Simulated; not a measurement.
# O6Cr2, revPBE with spin-orbit coupling: a self-consistent calculation at fixed positions

Program: an electronic-structure code (development build), plane waves with its own PAW datasets. The cell is strained, with displaced atoms. It was generated, and needn't be a real material.

## Input

Lengths are in Å, energies in eV and positions fractional. Keys for the starting density, mixing and convergence are left out.

```yaml
crystal:
  lattice:
    - [2.33312113, 4.24313296, 0.16361245]
    - [2.48451086, -4.32785954, -0.03233769]
    - [-0.15742555, -0.13151123, -6.00800474]
  atoms:
    - { symbol: O, position: [0.14611673, 0.45965989, 0.75009698] }
    - { symbol: O, position: [0.45865796, 0.13275839, 0.2457904] }
    - { symbol: Cr, position: [0.90222565, 0.09935618, 0.75090099], spin: 3, spin_axis: [-0.02619, -0.02188, -0.99942] }
    - { symbol: Cr, position: [0.09964884, 0.9008462, 0.24898679], spin: 3, spin_axis: [-0.02619, -0.02188, -0.99942] }
    - { symbol: O, position: [0.88339557, 0.88143865, 0.99976245] }
    - { symbol: O, position: [0.88119317, 0.88154207, 0.49716484] }
    - { symbol: O, position: [0.65175601, 0.20448038, 0.75146908] }
    - { symbol: O, position: [0.2193752, 0.66386496, 0.25385675] }
kpoints:
  mp_grid: { grid: [4, 4, 3], shift: [0.0, 0.5, 0.5] }
magnetization:
  noncollinear: true
  spin_orbit: true
scf:
  occupations: { method: cold, width: 0.0196 }
hamiltonian:
  pseudopotentials: { kind: paw_fr }
  xc: revpbe
basis:
  ecutwfc: 420
```

## Result

- Free energy: -10169.9261 eV per cell, -1271.2408 eV per atom (its zero depends on the PAW datasets)
- Energy extrapolated to zero smearing: -10169.9261 eV per cell
- Valence electrons: 64
- k-points at the start of the run: 48
- Spin: spinor wavefunctions, with every site's spin moment under 0.01 μB

Electrons near each atom are the smooth valence density's integral over a sphere (radii in Å: O 0.95, Cr 1.40). The spheres may overlap, only waves up to 11 Å⁻¹ are summed, and the values aren't ionic charges.

| Atom | Electrons |
|---|---|
| O 1 | 5.70 |
| O 2 | 5.79 |
| Cr 3 | 16.38 |
| Cr 4 | 16.76 |
| O 5 | 5.72 |
| O 6 | 5.64 |
| O 7 | 5.71 |
| O 8 | 5.70 |

Long-wave Fourier components of the smooth valence density, as its integral over the cell times exp(-iG·r), in electrons:

| h k l | d, Å | Re | Im |
|---|---|---|---|
| 0 0 1 | 5.997 | 0.20 | -0.10 |
| 1 -1 0 | 4.280 | 3.27 | 0.17 |
| 0 1 0 | 4.261 | 22.6 | 1.42 |
| 1 0 0 | 4.129 | 21.3 | 0.61 |
| 1 -1 -1 | 3.562 | 24.6 | -0.59 |
| 1 0 -1 | 3.516 | 17.6 | -3.82 |
| 0 1 -1 | 3.516 | -17.9 | 3.90 |
| 0 1 1 | 3.433 | 18.2 | -4.31 |
| 1 -1 1 | 3.410 | -24.0 | 0.09 |
| 1 0 1 | 3.296 | -17.1 | 3.81 |
| 0 0 2 | 2.998 | -27.0 | 0.21 |
| 1 -1 -2 | 2.511 | 13.7 | -0.18 |
| 1 0 -2 | 2.510 | -4.39 | 9.79 |
| 1 -2 0 | 2.495 | 5.77 | -13.9 |

This state isn't known to be the ground state.
